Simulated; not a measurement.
# SnNbRhTmSe2Rb, r2SCAN: a self-consistent calculation at fixed positions

Program: an electronic-structure code (development build), plane waves with its own PAW datasets. The cell is a stack of two films. It was generated, and needn't be a real material.

## Input

Lengths are in Å, energies in eV and positions fractional. Keys for the starting density, mixing and convergence are left out.

```yaml
crystal:
  lattice:
    - [4.136892, 0.029787, -0.017846]
    - [2.042649, -3.681086, -0.049659]
    - [-0.05136, 0.135369, 12.324053]
  atoms:
    - { symbol: Sn, position: [0.738714, 0.117572, 0.151332] }
    - { symbol: Nb, position: [0.311948, 0.729532, 0.067208], spin: 1.0 }
    - { symbol: Rh, position: [0.030928, 0.393826, 0.21287], spin: 1.0 }
    - { symbol: Tm, position: [0.665969, 0.91729, 0.406168], spin: 2.0 }
    - { symbol: Se, position: [0.273486, 0.632348, 0.531528] }
    - { symbol: Se, position: [0.600315, 0.936303, 0.875289] }
    - { symbol: Rb, position: [0.966807, 0.29035, 0.730957] }
kpoints:
  mp_grid: { grid: [5, 5, 2], shift: [0.0, 0.5, 0.0] }
magnetization:
  spin_polarized: true
scf:
  occupations: { method: fermi_dirac }
hamiltonian:
  pseudopotentials: { kind: paw }
  xc: r2scan
basis:
  ecutwfc: 500
```

## Result

- Free energy: -44175.9730 eV per cell, -6310.8533 eV per atom (its zero depends on the PAW datasets)
- Energy extrapolated to zero smearing: -44175.8862 eV per cell
- Valence electrons: 108
- k-points at the start of the run: 26
- Spin: collinear
- Total spin moment of the cell: about 2.0 μB

Electrons near each atom are the smooth valence density's integral over a sphere (radii in Å: Sn 1.40, Nb 1.40, Rh 1.40, Tm 1.40, Se 1.40, Rb 1.40). The spheres may overlap, only waves up to 11 Å⁻¹ are summed, and the values aren't ionic charges. The spin moments are the program's own, from other spheres that don't overlap.

| Atom | Electrons | Spin moment, μB |
|---|---|---|
| Sn 1 | 13.16 | 0.00 |
| Nb 2 | 11.26 | 0.24 |
| Rh 3 | 16.61 | 0.08 |
| Tm 4 | 20.69 | 1.58 |
| Se 5 | 15.14 | 0.00 |
| Se 6 | 14.97 | -0.03 |
| Rb 7 | 7.53 | 0.00 |

Long-wave Fourier components of the smooth valence density, as its integral over the cell times exp(-iG·r), in electrons:

| h k l | d, Å | Re | Im |
|---|---|---|---|
| 0 0 1 | 12.322 | -0.80 | -22.0 |
| 0 0 2 | 6.161 | 3.98 | -0.24 |
| 0 0 3 | 4.107 | -30.1 | -7.89 |
| 0 1 0 | 3.695 | 13.0 | 11.4 |
| 1 0 0 | 3.632 | -6.82 | 10.6 |
| 1 1 0 | 3.588 | -14.2 | 12.7 |
| 0 1 -1 | 3.561 | 9.29 | -11.1 |
| 0 1 1 | 3.518 | -0.11 | -9.34 |
| 1 0 1 | 3.487 | 7.78 | -4.70 |
| 1 0 -1 | 3.481 | -5.57 | 9.99 |
| 1 1 -1 | 3.462 | -4.20 | -14.3 |
| 1 1 1 | 3.428 | 7.86 | -5.64 |
| 0 1 -2 | 3.200 | 17.7 | 2.58 |
| 0 1 2 | 3.138 | -8.26 | 52.6 |

This state isn't known to be the ground state. An open f shell has many self-consistent states, and a run often ends in a higher one.
